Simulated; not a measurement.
# Na3NBr, PBE: a self-consistent calculation at fixed positions

Program: an electronic-structure code (development build), plane waves with its own PAW datasets. The cell is a known structure type with other elements put in, at an estimated volume. It was generated, and needn't be a real material.

## Input

Lengths are in Å, energies in eV and positions fractional. Keys for the starting density, mixing and convergence are left out.

```yaml
crystal:
  lattice:
    - [4.646821, 0.0, 0.0]
    - [0.0, 4.646821, 0.0]
    - [0.0, 0.0, 4.646821]
  atoms:
    - { symbol: Na, position: [0.5, 0.0, 0.5] }
    - { symbol: Na, position: [0.0, 0.5, 0.5] }
    - { symbol: Na, position: [0.5, 0.5, 0.0] }
    - { symbol: "N", position: [0.5, 0.5, 0.5] }
    - { symbol: Br, position: [0.0, 0.0, 0.0] }
kpoints:
  mp_grid: { grid: [4, 4, 4], shift: [0.5, 0.5, 0.5] }
magnetization:
  spin_polarized: false
scf:
  occupations: { method: fermi_dirac }
  lower_state_search: "off"
hamiltonian:
  pseudopotentials: { kind: paw }
  xc: pbe
basis:
  ecutwfc: 420
```

## Result

- Free energy: -7627.7855 eV per cell, -1525.5571 eV per atom (its zero depends on the PAW datasets)
- Energy extrapolated to zero smearing: -7627.6841 eV per cell
- Valence electrons: 39
- k-points at the start of the run: 4
- Spin: not polarised

Electrons near each atom are the smooth valence density's integral over a sphere (radii in Å: Na 1.40, N 1.02, Br 1.40). The spheres may overlap, only waves up to 11 Å⁻¹ are summed, and the values aren't ionic charges.

| Atom | Electrons |
|---|---|
| Na 1 | 8.40 |
| Na 2 | 8.40 |
| Na 3 | 8.40 |
| N 4 | 4.56 |
| Br 5 | 6.09 |

Long-wave Fourier components of the smooth valence density, as its integral over the cell times exp(-iG·r), in electrons:

| h k l | d, Å | Re | Im |
|---|---|---|---|
| 0 0 1 | 4.647 | -7.31 | 0.00 |
| 0 1 0 | 4.647 | -7.31 | 0.00 |
| 1 0 0 | 4.647 | -7.31 | 0.00 |
| 0 1 1 | 3.286 | 0.29 | 0.00 |
| 0 1 -1 | 3.286 | 0.29 | 0.00 |
| 1 0 1 | 3.286 | 0.29 | 0.00 |
| 1 0 -1 | 3.286 | 0.29 | 0.00 |
| 1 1 0 | 3.286 | 0.29 | 0.00 |
| 1 -1 0 | 3.286 | 0.29 | 0.00 |
| 1 1 1 | 2.683 | 18.2 | 0.00 |
| 1 1 -1 | 2.683 | 18.2 | 0.00 |
| 1 -1 1 | 2.683 | 18.2 | 0.00 |
| 1 -1 -1 | 2.683 | 18.2 | 0.00 |
| 0 0 2 | 2.323 | 21.6 | 0.00 |

This state isn't known to be the ground state.
